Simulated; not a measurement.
# CoMn2Ni, LDA: a self-consistent calculation at fixed positions

Program: an electronic-structure code (development build), plane waves with its own PAW datasets. The cell is a known structure type with other elements put in, at an estimated volume, with no exact symmetry. It was generated, and needn't be a real material.

## Input

Lengths are in Å, energies in eV and positions fractional. Keys for the starting density, mixing and convergence are left out.

```yaml
crystal:
  lattice:
    - [-0.20255334, 2.97813935, 2.78000638]
    - [2.79263689, 0.12641829, 2.95365802]
    - [2.79575567, 2.73337586, 0.09824404]
  atoms:
    - { symbol: Co, position: [0.995560692, 0.989092026, 0.004849798], spin: 1.76, spin_axis: [0.0, 0.0, 1.0] }
    - { symbol: Mn, position: [0.259102997, 0.236204471, 0.234850468], spin: 2.64, spin_axis: [1.0, 0.0, 0.0] }
    - { symbol: Ni, position: [0.496309241, 0.484086493, 0.503685678], spin: 1.17, spin_axis: [0.0, 0.0, -1.0] }
    - { symbol: Mn, position: [0.753795042, 0.757091958, 0.734638446], spin: 2.64, spin_axis: [-1.0, 0.0, 0.0] }
kpoints:
  mp_grid: { grid: [5, 6, 6], shift: [0.0, 0.0, 0.0] }
magnetization:
  noncollinear: true
  spin_orbit: false
scf:
  occupations: { method: fermi_dirac }
hamiltonian:
  pseudopotentials: { kind: paw }
  xc: lda
basis:
  ecutwfc: 420
```

## Result

The moments were held by a constraint that the input above leaves out: spin_locking {"lock_directions": true}.

- Free energy: -18517.7803 eV per cell, -4629.4451 eV per atom (its zero depends on the PAW datasets)
- Energy extrapolated to zero smearing: -18517.6911 eV per cell
- Valence electrons: 65
- k-points at the start of the run: 92
- Spin: spinor wavefunctions
- Total spin moment of the cell: about (0.0, 0.0, 0.0) μB

Electrons near each atom are the smooth valence density's integral over a sphere (radii in Å: Co 1.39, Mn 1.40, Ni 1.38). The spheres may overlap, only waves up to 11 Å⁻¹ are summed, and the values aren't ionic charges. The spin moments are the program's own, under a smooth weight round each atom that overlaps its neighbours', so an atom can show some of a neighbour's spin and they needn't add up to the total.

| Atom | Electrons | Spin moment (x, y, z), μB |
|---|---|---|
| Co 1 | 17.03 | 0.00, 0.00, 0.01 |
| Mn 2 | 14.81 | 2.64, 0.00, 0.00 |
| Ni 3 | 18.03 | 0.01, 0.00, 0.00 |
| Mn 4 | 14.82 | -2.61, 0.00, 0.00 |

Long-wave Fourier components of the smooth valence density, as its integral over the cell times exp(-iG·r), in electrons:

| h k l | d, Å | Re | Im |
|---|---|---|---|
| 1 0 0 | 3.386 | -1.38 | 0.06 |
| 0 1 0 | 3.286 | 0.48 | -0.48 |
| 1 1 1 | 3.282 | -2.02 | -0.63 |
| 0 0 1 | 3.144 | -1.02 | -0.07 |
| 0 1 1 | 2.894 | 5.58 | -0.88 |
| 1 1 0 | 2.821 | 5.30 | 3.21 |
| 1 0 1 | 2.786 | 5.46 | -1.14 |
| 1 -1 0 | 2.067 | 35.8 | -2.17 |
| 2 1 1 | 2.038 | 35.3 | 2.76 |
| 1 2 1 | 2.033 | 34.9 | 4.86 |
| 1 0 -1 | 2.008 | 34.8 | -0.98 |
| 1 1 2 | 1.952 | 33.8 | 3.59 |
| 0 1 -1 | 1.931 | 33.5 | 1.09 |
| 1 -1 -1 | 1.767 | 0.21 | 0.25 |
